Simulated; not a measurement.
# N8, a composed functional: a self-consistent calculation at fixed positions

Program: an electronic-structure code (development build), plane waves with its own PAW datasets. The cell matches entry 9008571 of the Crystallography Open Database, at 1.000 times its volume per atom.

## Input

Lengths are in Å, energies in eV and positions fractional. Keys for the starting density, mixing and convergence are left out.

```yaml
crystal:
  lattice:
    - [5.644, 0.0, 0.0]
    - [0.0, 5.644, 0.0]
    - [0.0, 0.0, 5.644]
  atoms:
    - { symbol: "N", position: [0.054, 0.054, 0.054] }
    - { symbol: "N", position: [0.446, 0.946, 0.554] }
    - { symbol: "N", position: [0.554, 0.446, 0.946] }
    - { symbol: "N", position: [0.946, 0.554, 0.446] }
    - { symbol: "N", position: [0.946, 0.946, 0.946] }
    - { symbol: "N", position: [0.554, 0.054, 0.446] }
    - { symbol: "N", position: [0.446, 0.554, 0.054] }
    - { symbol: "N", position: [0.054, 0.446, 0.554] }
kpoints:
  mp_grid: { grid: [2, 2, 2], shift: [0, 0, 0] }
magnetization:
  spin_polarized: false
scf:
  occupations: { method: fermi_dirac }
hamiltonian:
  pseudopotentials: { kind: paw }
  xc:
    exchange: hjs_pbesol
    correlation: pbesol
    exx: { coeff: 0.344, omega: 0.262 }
basis:
  ecutwfc: 420
```

## Result

The hybrid ran on the mesh above. Its free energy and density were then corrected to a 3×3×3 mesh, by adding the change that a PBEsol run showed between the two meshes.

- Free energy: -3044.0395 eV per cell, -380.5049 eV per atom (its zero depends on the PAW datasets)
- Valence electrons: 40
- k-points at the start of the run: 4
- Spin: not polarised

Electrons near each atom are the smooth valence density's integral over a sphere (radii in Å: N 1.02). The spheres may overlap, only waves up to 11 Å⁻¹ are summed, and the values aren't ionic charges.

| Atom | Electrons |
|---|---|
| N 1 | 5.71 |
| N 2 | 5.71 |
| N 3 | 5.71 |
| N 4 | 5.71 |
| N 5 | 5.71 |
| N 6 | 5.71 |
| N 7 | 5.71 |
| N 8 | 5.71 |

Long-wave Fourier components of the smooth valence density, as its integral over the cell times exp(-iG·r), in electrons:

| h k l | d, Å | Re | Im |
|---|---|---|---|
| 1 1 1 | 3.259 | 23.0 | 0.00 |
| 1 1 -1 | 3.259 | 23.0 | 0.00 |
| 1 -1 1 | 3.259 | 23.0 | 0.00 |
| 1 -1 -1 | 3.259 | 23.0 | 0.00 |
| 0 0 2 | 2.822 | 18.9 | 0.00 |
| 0 2 0 | 2.822 | 18.9 | 0.00 |
| 2 0 0 | 2.822 | 18.9 | 0.00 |
| 0 2 1 | 2.524 | -4.96 | 0.00 |
| 0 2 -1 | 2.524 | 4.96 | 0.00 |
| 1 0 2 | 2.524 | -4.96 | 0.00 |
| 1 0 -2 | 2.524 | 4.96 | 0.00 |
| 2 1 0 | 2.524 | -4.96 | 0.00 |
| 2 -1 0 | 2.524 | 4.96 | 0.00 |
| 1 1 2 | 2.304 | -4.08 | 0.00 |

This state isn't known to be the ground state.
